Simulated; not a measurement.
# Cu4Si4Gd2, r2SCAN: a self-consistent calculation at fixed positions

Program: an electronic-structure code (development build), plane waves with its own PAW datasets. The cell is a slab in vacuum. It was generated, and needn't be a real material.

## Input

Lengths are in Å, energies in eV and positions fractional. Keys for the starting density, mixing and convergence are left out.

```yaml
crystal:
  lattice:
    - [5.618117, 0.0, 0.0]
    - [1.222146, -3.597054, 0.0]
    - [0.0, 0.0, 23.54782342]
  atoms:
    - { symbol: Cu, position: [0.658892, 0.170601, 0.44762913] }
    - { symbol: Cu, position: [0.925975, 0.016717, 0.59600567] }
    - { symbol: Cu, position: [0.521761, 0.7635, 0.36096755] }
    - { symbol: Cu, position: [0.776206, 0.625487, 0.51826363] }
    - { symbol: Si, position: [0.329462, 0.347984, 0.37643092] }
    - { symbol: Si, position: [0.566256, 0.215828, 0.53914908] }
    - { symbol: Si, position: [0.876845, 0.591653, 0.42404908] }
    - { symbol: Si, position: [0.126761, 0.42746, 0.57824566] }
    - { symbol: Gd, position: [0.219851, 0.870753, 0.48172625] }
    - { symbol: Gd, position: [0.477037, 0.740517, 0.63903246] }
kpoints:
  mp_grid: { grid: [4, 5, 1], shift: [0.0, 0.0, 0.0] }
magnetization:
  spin_polarized: false
scf:
  occupations: { method: fermi_dirac }
hamiltonian:
  pseudopotentials: { kind: paw }
  xc: r2scan
efield:
  axis: 3
  dipole_correction: true
basis:
  ecutwfc: 500
```

## Result

- Free energy: -47758.0595 eV per cell, -4775.8060 eV per atom (its zero depends on the PAW datasets)
- Energy extrapolated to zero smearing: -47757.9026 eV per cell
- Valence electrons: 128
- k-points at the start of the run: 11
- Spin: not polarised

Electrons near each atom are the smooth valence density's integral over a sphere (radii in Å: Cu 1.40, Si 1.40, Gd 1.40). The spheres may overlap, only waves up to 11 Å⁻¹ are summed, and the values aren't ionic charges.

| Atom | Electrons |
|---|---|
| Cu 1 | 19.14 |
| Cu 2 | 18.96 |
| Cu 3 | 18.72 |
| Cu 4 | 19.24 |
| Si 5 | 3.45 |
| Si 6 | 3.86 |
| Si 7 | 3.58 |
| Si 8 | 3.71 |
| Gd 9 | 15.98 |
| Gd 10 | 15.86 |

Long-wave Fourier components of the smooth valence density, as its integral over the cell times exp(-iG·r), in electrons:

| h k l | d, Å | Re | Im |
|---|---|---|---|
| 0 0 1 | 23.548 | -107 | 2.11 |
| 0 0 2 | 11.774 | 57.6 | -3.13 |
| 0 0 3 | 7.849 | -9.28 | 2.25 |
| 0 0 4 | 5.887 | -13.6 | 1.05 |
| 1 0 0 | 5.319 | -19.6 | 23.8 |
| 1 0 1 | 5.189 | 10.6 | -7.94 |
| 1 0 -1 | 5.189 | 10.8 | -36.4 |
| 1 0 2 | 4.848 | 9.44 | -5.22 |
| 1 0 -2 | 4.848 | 7.74 | 40.4 |
| 0 0 5 | 4.710 | 7.32 | -6.81 |
| 1 0 3 | 4.404 | -24.1 | 12.1 |
| 1 0 -3 | 4.404 | -19.5 | -33.4 |
| 1 0 4 | 3.947 | 21.2 | -12.4 |
| 1 0 -4 | 3.947 | 13.7 | 18.3 |

This state isn't known to be the ground state.
